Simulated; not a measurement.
# GdTl, PBE0: a self-consistent calculation at fixed positions

Program: an electronic-structure code (development build), plane waves with its own PAW datasets. The cell is a known structure type with other elements put in, at an estimated volume. It was generated, and needn't be a real material.

## Input

Lengths are in Å, energies in eV and positions fractional. Keys for the starting density, mixing and convergence are left out.

```yaml
crystal:
  lattice:
    - [3.83526717, 0.0, 0.0]
    - [0.0, 3.83526717, 0.0]
    - [0.0, 0.0, 3.83526717]
  atoms:
    - { symbol: Gd, position: [0.0, 0.0, 0.0], spin: 7.0 }
    - { symbol: Tl, position: [0.5, 0.5, 0.5], spin: 0.0 }
kpoints:
  mp_grid: { grid: [5, 5, 5], shift: [0, 0, 0] }
magnetization:
  spin_polarized: true
scf:
  occupations: { method: cold, width: 0.0807 }
hamiltonian:
  pseudopotentials: { kind: paw }
  xc: pbe0
basis:
  ecutwfc: 420
```

## Result

- Free energy: -20778.7303 eV per cell, -10389.3652 eV per atom (its zero depends on the PAW datasets)
- Energy extrapolated to zero smearing: -20778.7295 eV per cell
- Valence electrons: 31
- k-points at the start of the run: 10
- Spin: collinear
- Total spin moment of the cell: about 7.2 μB

Electrons near each atom are the smooth valence density's integral over a sphere (radii in Å: Gd 1.40, Tl 1.40). The spheres may overlap, only waves up to 11 Å⁻¹ are summed, and the values aren't ionic charges. The spin moments are the program's own, from other spheres that don't overlap.

| Atom | Electrons | Spin moment, μB |
|---|---|---|
| Gd 1 | 15.59 | 7.18 |
| Tl 2 | 11.41 | -0.04 |

Long-wave Fourier components of the smooth valence density, as its integral over the cell times exp(-iG·r), in electrons:

| h k l | d, Å | Re | Im |
|---|---|---|---|
| 0 0 1 | 3.835 | 3.67 | 0.00 |
| 0 1 0 | 3.835 | 3.67 | 0.00 |
| 1 0 0 | 3.835 | 3.67 | 0.00 |
| 0 1 1 | 2.712 | 15.5 | 0.00 |
| 0 1 -1 | 2.712 | 15.5 | 0.00 |
| 1 0 1 | 2.712 | 15.5 | 0.00 |
| 1 0 -1 | 2.712 | 15.5 | 0.00 |
| 1 1 0 | 2.712 | 15.5 | 0.00 |
| 1 -1 0 | 2.712 | 15.5 | 0.00 |
| 1 1 1 | 2.214 | 3.09 | 0.00 |
| 1 1 -1 | 2.214 | 3.09 | 0.00 |
| 1 -1 1 | 2.214 | 3.09 | 0.00 |
| 1 -1 -1 | 2.214 | 3.09 | 0.00 |
| 0 0 2 | 1.918 | 9.60 | 0.00 |

This state isn't known to be the ground state.
